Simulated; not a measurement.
# Tm2Sr2, PBEsol with spin-orbit coupling: a self-consistent calculation at fixed positions

Program: an electronic-structure code (development build), plane waves with its own PAW datasets. The cell is a known structure type with other elements put in, at an estimated volume. It was generated, and needn't be a real material.

## Input

Lengths are in Å, energies in eV and positions fractional. Keys for the starting density, mixing and convergence are left out.

```yaml
crystal:
  lattice:
    - [0.0, 2.98717052, 2.98717052]
    - [2.98717052, 0.0, 2.98717052]
    - [5.97434104, 5.97434104, 0.0]
  atoms:
    - { symbol: Tm, position: [0.0, 0.0, 0.0], spin: 2, spin_axis: [0.0, 0.70711, 0.70711] }
    - { symbol: Tm, position: [0.0, 0.0, 0.5], spin: 2, spin_axis: [0.0, 0.70711, 0.70711] }
    - { symbol: Sr, position: [0.5, 0.5, 0.25] }
    - { symbol: Sr, position: [0.5, 0.5, 0.75] }
kpoints:
  mp_grid: { grid: [5, 5, 3], shift: [0.5, 0.5, 0.0] }
magnetization:
  noncollinear: true
  spin_orbit: true
scf:
  occupations: { method: gaussian, width: 0.0382 }
hamiltonian:
  pseudopotentials: { kind: paw_fr }
  xc: pbesol
basis:
  ecutwfc: 420
```

## Result

- Free energy: -32602.2860 eV per cell, -8150.5715 eV per atom (its zero depends on the PAW datasets)
- Energy extrapolated to zero smearing: -32602.2829 eV per cell
- Valence electrons: 66
- k-points at the start of the run: 38
- Spin: spinor wavefunctions
- Total spin moment of the cell: about (0.2, 0.2, 1.0) μB

Electrons near each atom are the smooth valence density's integral over a sphere (radii in Å: Tm 1.40, Sr 1.40). The spheres may overlap, only waves up to 11 Å⁻¹ are summed, and the values aren't ionic charges. The spin moments are the program's own, under a smooth weight round each atom that overlaps its neighbours', so an atom can show some of a neighbour's spin and they needn't add up to the total.

| Atom | Electrons | Spin moment (x, y, z), μB |
|---|---|---|
| Tm 1 | 21.11 | 0.07, 0.08, 0.45 |
| Tm 2 | 21.11 | 0.07, 0.08, 0.45 |
| Sr 3 | 8.34 | 0.00, 0.00, 0.00 |
| Sr 4 | 8.34 | 0.00, 0.00, 0.00 |

Long-wave Fourier components of the smooth valence density, as its integral over the cell times exp(-iG·r), in electrons:

| h k l | d, Å | Re | Im |
|---|---|---|---|
| 0 0 2 | 3.449 | 23.2 | 0.00 |
| 0 1 0 | 3.449 | 23.2 | 0.00 |
| 1 0 0 | 3.449 | 23.2 | 0.00 |
| 1 1 2 | 3.449 | 23.2 | 0.00 |
| 0 1 2 | 2.987 | 40.2 | 0.00 |
| 1 0 2 | 2.987 | 40.2 | 0.00 |
| 1 1 0 | 2.987 | 40.2 | 0.00 |
| 0 1 -2 | 2.112 | 29.9 | 0.00 |
| 1 0 -2 | 2.112 | 29.9 | 0.00 |
| 1 1 4 | 2.112 | 29.9 | 0.00 |
| 1 2 2 | 2.112 | 29.9 | 0.00 |
| 1 -1 0 | 2.112 | 29.9 | 0.00 |
| 2 1 2 | 2.112 | 29.9 | 0.00 |
| 0 1 4 | 1.801 | 17.5 | 0.00 |

This state isn't known to be the ground state. An open f shell has many self-consistent states, and a run often ends in a higher one.
